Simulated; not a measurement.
# Ba2Zn2As2In2, RPBE: a self-consistent calculation at fixed positions

Program: an electronic-structure code (development build), plane waves with its own PAW datasets. The cell is a known structure type with other elements put in, then strained and with its atoms displaced. It was generated, and needn't be a real material.

## Input

Lengths are in Å, energies in eV and positions fractional. Keys for the starting density, mixing and convergence are left out.

```yaml
crystal:
  lattice:
    - [4.372189, 0.00421, -0.016818]
    - [0.00421, 4.503474, -0.016064]
    - [-0.038267, -0.036552, 10.619555]
  atoms:
    - { symbol: Ba, position: [0.22501, 0.257549, 0.32145] }
    - { symbol: Ba, position: [0.729682, 0.718196, 0.671664] }
    - { symbol: Zn, position: [0.220882, 0.740075, 0.976154] }
    - { symbol: Zn, position: [0.733499, 0.24415, 8.5e-05] }
    - { symbol: As, position: [0.776653, 0.737814, 0.151765] }
    - { symbol: As, position: [0.250923, 0.247217, 0.8496] }
    - { symbol: In, position: [0.252789, 0.774756, 0.498764] }
    - { symbol: In, position: [0.729178, 0.231457, 0.513338] }
kpoints:
  mp_grid: { grid: [4, 4, 2], shift: [0.0, 0.0, 0.0] }
magnetization:
  spin_polarized: false
scf:
  occupations: { method: fermi_dirac, width: 0.0446 }
  lower_state_search: "off"
hamiltonian:
  pseudopotentials: { kind: paw }
  xc: rpbe
basis:
  ecutwfc: 420
```

## Result

- Free energy: -39501.7908 eV per cell, -4937.7238 eV per atom (its zero depends on the PAW datasets)
- Energy extrapolated to zero smearing: -39501.7791 eV per cell
- Valence electrons: 100
- k-points at the start of the run: 20
- Spin: not polarised

Electrons near each atom are the smooth valence density's integral over a sphere (radii in Å: Ba 1.40, Zn 1.40, As 1.40, In 1.40). The spheres may overlap, only waves up to 11 Å⁻¹ are summed, and the values aren't ionic charges.

| Atom | Electrons |
|---|---|
| Ba 1 | 7.54 |
| Ba 2 | 7.64 |
| Zn 3 | 11.05 |
| Zn 4 | 11.01 |
| As 5 | 13.91 |
| As 6 | 13.99 |
| In 7 | 11.75 |
| In 8 | 11.75 |

Long-wave Fourier components of the smooth valence density, as its integral over the cell times exp(-iG·r), in electrons:

| h k l | d, Å | Re | Im |
|---|---|---|---|
| 0 0 1 | 10.619 | 7.04 | 2.40 |
| 0 0 2 | 5.310 | 25.4 | 1.13 |
| 0 1 0 | 4.503 | 0.21 | -0.18 |
| 1 0 0 | 4.372 | 1.48 | -0.09 |
| 0 1 -1 | 4.156 | -12.0 | -0.58 |
| 0 1 1 | 4.136 | 6.88 | -0.17 |
| 1 0 -1 | 4.053 | -7.29 | 2.80 |
| 1 0 1 | 4.032 | 13.7 | -2.93 |
| 0 0 3 | 3.540 | -12.2 | 6.72 |
| 0 1 -2 | 3.446 | -20.5 | -1.37 |
| 0 1 2 | 3.423 | 26.1 | 1.04 |
| 1 0 -2 | 3.388 | -32.5 | 0.64 |
| 1 0 2 | 3.363 | 29.7 | 0.30 |
| 1 1 0 | 3.140 | 4.24 | 3.11 |

This state isn't known to be the ground state.
